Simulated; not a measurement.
# Sn2Ca2O6, r2SCAN: a self-consistent calculation at fixed positions

Program: an electronic-structure code (development build), plane waves with its own PAW datasets. The cell is strained, with displaced atoms. It was generated, and needn't be a real material.

## Input

Lengths are in Å, energies in eV and positions fractional. Keys for the starting density, mixing and convergence are left out.

```yaml
crystal:
  lattice:
    - [2.532343, -1.800205, -4.564231]
    - [-0.008377, 2.845345, -4.470512]
    - [3.562213, 1.809783, 4.581819]
  atoms:
    - { symbol: Sn, position: [0.136086, 0.167033, 0.449163] }
    - { symbol: Sn, position: [0.806556, 0.850525, 0.505887] }
    - { symbol: Ca, position: [0.354975, 0.370012, 0.109085] }
    - { symbol: Ca, position: [0.639669, 0.632626, 0.924543] }
    - { symbol: O, position: [0.549194, 0.99041, 0.710656] }
    - { symbol: O, position: [0.185797, 0.548047, 0.722916] }
    - { symbol: O, position: [0.961065, 0.173691, 0.695264] }
    - { symbol: O, position: [0.470101, 0.023655, 0.278446] }
    - { symbol: O, position: [0.830753, 0.428154, 0.273414] }
    - { symbol: O, position: [0.026585, 0.79802, 0.282895] }
kpoints:
  mp_grid: { grid: [4, 4, 4], shift: [0.5, 0.5, 0.5] }
magnetization:
  spin_polarized: false
scf:
  occupations: { method: fermi_dirac }
  lower_state_search: "off"
hamiltonian:
  pseudopotentials: { kind: paw }
  xc: r2scan
basis:
  ecutwfc: 500
```

## Result

- Free energy: -19138.3338 eV per cell, -1913.8334 eV per atom (its zero depends on the PAW datasets)
- Energy extrapolated to zero smearing: -19138.3338 eV per cell
- Valence electrons: 84
- k-points at the start of the run: 32
- Spin: not polarised

Electrons near each atom are the smooth valence density's integral over a sphere (radii in Å: Sn 1.40, Ca 1.40, O 0.95). The spheres may overlap, only waves up to 11 Å⁻¹ are summed, and the values aren't ionic charges.

| Atom | Electrons |
|---|---|
| Sn 1 | 13.22 |
| Sn 2 | 13.53 |
| Ca 3 | 8.61 |
| Ca 4 | 8.55 |
| O 5 | 5.80 |
| O 6 | 5.78 |
| O 7 | 5.83 |
| O 8 | 5.93 |
| O 9 | 5.96 |
| O 10 | 5.86 |

Long-wave Fourier components of the smooth valence density, as the integral over the cell of the density times exp(-iG·r), in electrons:

| h k l | d, Å | Re | Im |
|---|---|---|---|
| 0 0 1 | 5.145 | -15.7 | -4.57 |
| 1 0 0 | 4.536 | 6.29 | 2.54 |
| 1 1 -1 | 4.531 | 7.03 | -2.34 |
| 0 1 0 | 4.288 | 6.19 | -1.35 |
| 1 1 0 | 3.989 | -15.9 | 0.81 |
| 1 0 -1 | 3.977 | -14.2 | -0.22 |
| 0 1 -1 | 3.971 | -15.9 | 1.48 |
| 1 0 1 | 3.021 | -17.8 | -3.11 |
| 1 1 -2 | 3.013 | -17.2 | -1.88 |
| 0 1 1 | 2.876 | -18.9 | 1.22 |
| 2 1 -1 | 2.761 | 16.0 | 3.99 |
| 1 2 -1 | 2.645 | 13.6 | -1.85 |
| 1 -1 0 | 2.643 | 11.6 | 4.41 |
| 0 1 -2 | 2.599 | 6.73 | 0.93 |

This state isn't known to be the ground state.
